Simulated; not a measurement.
# Mn2Ge2Mg2, r2SCANh: a self-consistent calculation at fixed positions

Program: an electronic-structure code (development build), plane waves with its own PAW datasets. The cell is strained, with displaced atoms. It was generated, and needn't be a real material.

## Input

Lengths are in Å, energies in eV and positions fractional. Keys for the starting density, mixing and convergence are left out.

```yaml
crystal:
  lattice:
    - [3.991966, -0.032034, 0.079231]
    - [-0.032034, 3.87942, 0.037466]
    - [0.130761, 0.061833, 6.761784]
  atoms:
    - { symbol: Mn, position: [0.761258, 0.246326, 0.493187], spin: -4.5 }
    - { symbol: Mn, position: [0.235144, 0.774053, 0.496713], spin: 4.5 }
    - { symbol: Ge, position: [0.211089, 0.219765, 0.76499] }
    - { symbol: Ge, position: [0.738719, 0.73986, 0.253662] }
    - { symbol: Mg, position: [0.272003, 0.254786, 0.151765] }
    - { symbol: Mg, position: [0.736995, 0.762628, 0.806546] }
kpoints:
  mp_grid: { grid: [5, 5, 3], shift: [0, 0, 0] }
magnetization:
  spin_polarized: true
scf:
  occupations: { method: gaussian, width: 0.109 }
hamiltonian:
  pseudopotentials: { kind: paw }
  xc: r2scanh
basis:
  ecutwfc: 500
```

## Result

- Free energy: -20265.6606 eV per cell, -3377.6101 eV per atom (its zero depends on the PAW datasets)
- Energy extrapolated to zero smearing: -20265.6596 eV per cell
- Valence electrons: 78
- k-points at the start of the run: 38
- Spin: collinear
- Total spin moment of the cell: about 0.1 μB

Electrons near each atom are the smooth valence density's integral over a sphere (radii in Å: Mn 1.40, Ge 1.40, Mg 1.40). The spheres may overlap, only waves up to 11 Å⁻¹ are summed, and the values aren't ionic charges. The spin moments are the program's own, from other spheres that don't overlap.

| Atom | Electrons | Spin moment, μB |
|---|---|---|
| Mn 1 | 14.39 | -3.77 |
| Mn 2 | 14.38 | 3.83 |
| Ge 3 | 13.21 | -0.01 |
| Ge 4 | 13.22 | 0.02 |
| Mg 5 | 8.90 | 0.00 |
| Mg 6 | 9.00 | 0.01 |

Long-wave Fourier components of the smooth valence density, as its integral over the cell times exp(-iG·r), in electrons:

| h k l | d, Å | Re | Im |
|---|---|---|---|
| 0 0 1 | 6.757 | -18.2 | 0.20 |
| 1 0 0 | 3.989 | 2.17 | 0.38 |
| 0 1 0 | 3.878 | 3.86 | 0.02 |
| 1 0 1 | 3.496 | 5.50 | 0.58 |
| 0 1 1 | 3.392 | 5.64 | 0.51 |
| 0 0 2 | 3.378 | -6.64 | 1.65 |
| 1 0 -1 | 3.377 | -10.1 | -6.39 |
| 0 1 -1 | 3.336 | -8.86 | -6.12 |
| 1 -1 0 | 2.804 | 12.8 | -0.55 |
| 1 1 0 | 2.758 | -11.4 | -5.05 |
| 1 0 2 | 2.630 | -8.91 | -2.29 |
| 1 -1 1 | 2.603 | 23.2 | 2.71 |
| 1 1 1 | 2.591 | -21.9 | 0.61 |
| 1 -1 -1 | 2.578 | 27.0 | 0.09 |

This state isn't known to be the ground state.
